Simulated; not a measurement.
# CTi, PBEsol with spin-orbit coupling: a self-consistent calculation at fixed positions

Program: an electronic-structure code (development build), plane waves with its own PAW datasets. The cell is a known structure type with other elements put in, at an estimated volume. It was generated, and needn't be a real material.

## Input

Lengths are in Å, energies in eV and positions fractional. Keys for the starting density, mixing and convergence are left out.

```yaml
crystal:
  lattice:
    - [1.4018602, 2.42802118, 0.0]
    - [-1.40182067, 2.42802118, 0.0]
    - [0.0, 0.0, 2.74287496]
  atoms:
    - { symbol: C, position: [0.66667, 0.66666, 0.5] }
    - { symbol: Ti, position: [0.0, 0.0, 0.0], spin: 1, spin_axis: [0.0, 0.0, 1.0] }
kpoints:
  mp_grid: { grid: [7, 7, 7], shift: [0.0, 0.0, 0.0] }
magnetization:
  noncollinear: true
  spin_orbit: true
scf:
  occupations: { method: fermi_dirac }
hamiltonian:
  pseudopotentials: { kind: paw_fr }
  xc: pbesol
basis:
  ecutwfc: 420
```

## Result

- Free energy: -2720.7678 eV per cell, -1360.3839 eV per atom (its zero depends on the PAW datasets)
- Energy extrapolated to zero smearing: -2720.7545 eV per cell
- Valence electrons: 16
- k-points at the start of the run: 196
- Spin: spinor wavefunctions, with every site's spin moment under 0.01 μB

Electrons near each atom are the smooth valence density's integral over a sphere (radii in Å: C 1.06, Ti 1.40). The spheres may overlap, only waves up to 11 Å⁻¹ are summed, and the values aren't ionic charges.

| Atom | Electrons |
|---|---|
| C 1 | 3.99 |
| Ti 2 | 11.94 |

Long-wave Fourier components of the smooth valence density, as its integral over the cell times exp(-iG·r), in electrons:

| h k l | d, Å | Re | Im |
|---|---|---|---|
| 0 0 1 | 2.743 | 4.49 | 0.00 |
| 1 0 0 | 2.428 | 5.19 | 1.64 |
| 0 1 0 | 2.428 | 5.19 | 1.64 |
| 1 1 0 | 2.428 | 5.19 | -1.64 |
| 1 0 1 | 1.818 | 4.68 | -0.74 |
| 1 0 -1 | 1.818 | 4.68 | -0.74 |
| 0 1 1 | 1.818 | 4.68 | -0.74 |
| 0 1 -1 | 1.818 | 4.68 | -0.74 |
| 1 1 1 | 1.818 | 4.68 | 0.74 |
| 1 1 -1 | 1.818 | 4.68 | 0.74 |
| 1 -1 0 | 1.402 | 2.89 | 0.00 |
| 2 1 0 | 1.402 | 2.89 | 0.00 |
| 1 2 0 | 1.402 | 2.89 | 0.00 |
| 0 0 2 | 1.371 | 2.60 | 0.00 |

This state isn't known to be the ground state.
